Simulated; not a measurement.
# FeCr, PBE: a self-consistent calculation at fixed positions

Program: an electronic-structure code (development build), plane waves with its own PAW datasets. The cell is a known structure type with other elements put in, at an estimated volume. It was generated, and needn't be a real material.

## Input

Lengths are in Å, energies in eV and positions fractional. Keys for the starting density, mixing and convergence are left out.

```yaml
crystal:
  lattice:
    - [2.802714, 0.0, 0.0]
    - [0.0, 2.802714, 0.0]
    - [0.0, 0.0, 2.802714]
  atoms:
    - { symbol: Fe, position: [0.5, 0.5, 0.5], spin: 2.63, spin_axis: [0.0, 0.0, 1.0] }
    - { symbol: Cr, position: [0.0, 0.0, 0.0], spin: 1.97, spin_axis: [0.86603, 0.0, 0.5] }
kpoints:
  mp_grid: { grid: [6, 6, 6], shift: [0.0, 0.0, 0.0] }
magnetization:
  noncollinear: true
  spin_orbit: false
scf:
  occupations: { method: fermi_dirac }
hamiltonian:
  pseudopotentials: { kind: paw }
  xc: pbe
basis:
  ecutwfc: 420
```

## Result

The moments were held by a constraint that the input above leaves out: spin_locking {"lock_directions": true}.

- Free energy: -7857.8952 eV per cell, -3928.9476 eV per atom (its zero depends on the PAW datasets)
- Energy extrapolated to zero smearing: -7857.8435 eV per cell
- Valence electrons: 30
- k-points at the start of the run: 20
- Spin: spinor wavefunctions
- Total spin moment of the cell: about (0.4, 0.0, 1.6) μB

Electrons near each atom are the smooth valence density's integral over a sphere (radii in Å: Fe 1.40, Cr 1.40). The spheres may overlap, only waves up to 11 Å⁻¹ are summed, and the values aren't ionic charges. The spin moments are the program's own, under a smooth weight round each atom that overlaps its neighbours', so an atom can show some of a neighbour's spin and they needn't add up to the total.

| Atom | Electrons | Spin moment (x, y, z), μB |
|---|---|---|
| Fe 1 | 16.32 | 0.02, 0.00, 1.40 |
| Cr 2 | 14.00 | 0.37, 0.00, 0.24 |

Long-wave Fourier components of the smooth valence density, as the integral over the cell of the density times exp(-iG·r), in electrons:

| h k l | d, Å | Re | Im |
|---|---|---|---|
| 0 0 1 | 2.803 | -2.04 | 0.00 |
| 0 1 0 | 2.803 | -2.04 | 0.00 |
| 1 0 0 | 2.803 | -2.04 | 0.00 |
| 0 1 1 | 1.982 | 14.7 | 0.00 |
| 0 1 -1 | 1.982 | 14.7 | 0.00 |
| 1 0 1 | 1.982 | 14.7 | 0.00 |
| 1 0 -1 | 1.982 | 14.7 | 0.00 |
| 1 1 0 | 1.982 | 14.7 | 0.00 |
| 1 -1 0 | 1.982 | 14.7 | 0.00 |
| 1 1 1 | 1.618 | -1.54 | 0.00 |
| 1 1 -1 | 1.618 | -1.54 | 0.00 |
| 1 -1 1 | 1.618 | -1.54 | 0.00 |
| 1 -1 -1 | 1.618 | -1.54 | 0.00 |
| 0 0 2 | 1.401 | 9.21 | 0.00 |
